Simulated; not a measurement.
# Cs2B2Br2, a composed functional: a self-consistent calculation at fixed positions

Program: an electronic-structure code (development build), plane waves with its own PAW datasets. The cell is a known structure type with other elements put in, at an estimated volume. It was generated, and needn't be a real material.

## Input

Lengths are in Å, energies in eV and positions fractional. Keys for the starting density, mixing and convergence are left out.

```yaml
crystal:
  lattice:
    - [4.536441, 0.0, 0.0]
    - [0.0, 4.536441, 0.0]
    - [0.0, 0.0, 7.774014]
  atoms:
    - { symbol: Cs, position: [0.0, 0.5, 0.155] }
    - { symbol: Cs, position: [0.5, 0.0, 0.845] }
    - { symbol: B, position: [0.0, 0.0, 0.0] }
    - { symbol: B, position: [0.5, 0.5, 0.0] }
    - { symbol: Br, position: [0.0, 0.5, 0.68] }
    - { symbol: Br, position: [0.5, 0.0, 0.32] }
kpoints:
  mp_grid: { grid: [2, 2, 1], shift: [0, 0, 0] }
magnetization:
  spin_polarized: false
scf:
  occupations: { method: fermi_dirac }
hamiltonian:
  pseudopotentials: { kind: paw }
  xc:
    exchange: hjs_pbesol
    correlation: pbesol
    exx: { coeff: 0.262, omega: 0.166 }
basis:
  ecutwfc: 420
```

## Result

The hybrid ran on the mesh above. Its free energy and density were then corrected to a 4×4×3 mesh, by adding the change that a PBEsol run showed between the two meshes.

- Free energy: -17032.2305 eV per cell, -2838.7051 eV per atom (its zero depends on the PAW datasets)
- Valence electrons: 38
- k-points at the start of the run: 3
- Spin: not polarised

Electrons near each atom are the smooth valence density's integral over a sphere (radii in Å: Cs 1.40, B 1.15, Br 1.40). The spheres may overlap, only waves up to 11 Å⁻¹ are summed, and the values aren't ionic charges.

| Atom | Electrons |
|---|---|
| Cs 1 | 6.83 |
| Cs 2 | 6.83 |
| B 3 | 2.26 |
| B 4 | 2.26 |
| Br 5 | 6.01 |
| Br 6 | 6.01 |

Long-wave Fourier components of the smooth valence density, as its integral over the cell times exp(-iG·r), in electrons:

| h k l | d, Å | Re | Im |
|---|---|---|---|
| 0 0 1 | 7.774 | 8.25 | 0.00 |
| 0 1 1 | 3.918 | 0.00 | -0.20 |
| 0 1 -1 | 3.918 | 0.00 | 0.20 |
| 1 0 1 | 3.918 | 0.00 | 0.20 |
| 1 0 -1 | 3.918 | 0.00 | -0.20 |
| 0 0 2 | 3.887 | -5.22 | 0.00 |
| 1 1 0 | 3.208 | -10.2 | 0.00 |
| 1 -1 0 | 3.208 | -10.2 | 0.00 |
| 1 1 1 | 2.965 | 1.50 | 0.00 |
| 1 1 -1 | 2.965 | 1.50 | 0.00 |
| 1 -1 1 | 2.965 | 1.50 | 0.00 |
| 1 -1 -1 | 2.965 | 1.50 | 0.00 |
| 0 1 2 | 2.952 | 0.00 | 9.53 |
| 0 1 -2 | 2.952 | 0.00 | -9.53 |

This state isn't known to be the ground state.
